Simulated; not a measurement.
# Mn2Ti2O6, a composed functional: a self-consistent calculation at fixed positions

Program: an electronic-structure code (development build), plane waves with its own PAW datasets. The cell is a slab in vacuum. It was generated, and needn't be a real material.

## Input

Lengths are in Å, energies in eV and positions fractional. Keys for the starting density, mixing and convergence are left out.

```yaml
crystal:
  lattice:
    - [5.05174, 0.0, 0.0]
    - [2.598205, -4.961869, 0.0]
    - [0.0, 0.0, 20.65830508]
  atoms:
    - { symbol: Mn, position: [0.551305, 0.976036, 0.49260298], spin: 4.5 }
    - { symbol: Mn, position: [0.922781, 0.249899, 0.55033162], spin: 4.5 }
    - { symbol: Ti, position: [0.251855, 0.621109, 0.43495368], spin: 1.0 }
    - { symbol: Ti, position: [0.234986, 0.705438, 0.58854321], spin: 1.0 }
    - { symbol: O, position: [0.190916, 0.421948, 0.52567139], spin: 0.0 }
    - { symbol: O, position: [0.65083, 0.300581, 0.46622323], spin: 0.0 }
    - { symbol: O, position: [0.243461, 0.295798, 0.4114568], spin: 0.0 }
    - { symbol: O, position: [0.274621, 0.850831, 0.50991882], spin: 0.0 }
    - { symbol: O, position: [0.780266, 0.998143, 0.56976529], spin: 0.0 }
    - { symbol: O, position: [0.870779, 0.760889, 0.41652226], spin: 0.0 }
kpoints:
  mp_grid: { grid: [4, 4, 1], shift: [0.0, 0.0, 0.0] }
magnetization:
  spin_polarized: true
scf:
  occupations: { method: fermi_dirac }
hamiltonian:
  pseudopotentials: { kind: paw }
  xc: { exchange: r2scan, correlation: pbe }
efield:
  axis: 3
  dipole_correction: true
basis:
  ecutwfc: 500
```

## Result

- Free energy: -16225.9852 eV per cell, -1622.5985 eV per atom (its zero depends on the PAW datasets)
- Energy extrapolated to zero smearing: -16225.9622 eV per cell
- Valence electrons: 90
- k-points at the start of the run: 10
- Spin: collinear
- Total spin moment of the cell: about 10.0 μB

Electrons near each atom are the smooth valence density's integral over a sphere (radii in Å: Mn 1.40, Ti 1.40, O 0.95). The spheres may overlap, only waves up to 11 Å⁻¹ are summed, and the values aren't ionic charges. The spin moments are the program's own, from other spheres that don't overlap.

| Atom | Electrons | Spin moment, μB |
|---|---|---|
| Mn 1 | 14.41 | 3.63 |
| Mn 2 | 14.31 | 3.60 |
| Ti 3 | 11.66 | 0.14 |
| Ti 4 | 10.97 | 0.81 |
| O 5 | 5.63 | -0.05 |
| O 6 | 5.61 | -0.08 |
| O 7 | 5.45 | -0.69 |
| O 8 | 5.85 | 0.01 |
| O 9 | 5.70 | 0.01 |
| O 10 | 5.67 | -0.09 |

Long-wave Fourier components of the smooth valence density, as its integral over the cell times exp(-iG·r), in electrons:

| h k l | d, Å | Re | Im |
|---|---|---|---|
| 0 0 1 | 20.658 | -83.2 | 1.84 |
| 0 0 2 | 10.329 | 64.8 | -3.28 |
| 0 0 3 | 6.886 | -40.4 | 4.24 |
| 0 0 4 | 5.165 | 16.4 | -4.85 |
| 0 1 0 | 4.962 | 4.15 | 1.51 |
| 0 1 1 | 4.825 | -4.12 | 3.07 |
| 0 1 -1 | 4.825 | -5.45 | -3.96 |
| 1 1 0 | 4.528 | 5.27 | 13.2 |
| 1 0 0 | 4.475 | 3.01 | -10.2 |
| 0 1 2 | 4.473 | 4.32 | -8.48 |
| 0 1 -2 | 4.473 | 8.57 | 3.96 |
| 1 1 1 | 4.423 | 0.45 | -3.41 |
| 1 1 -1 | 4.423 | -9.09 | -19.1 |
| 1 0 1 | 4.374 | -3.20 | 12.2 |

This state isn't known to be the ground state.
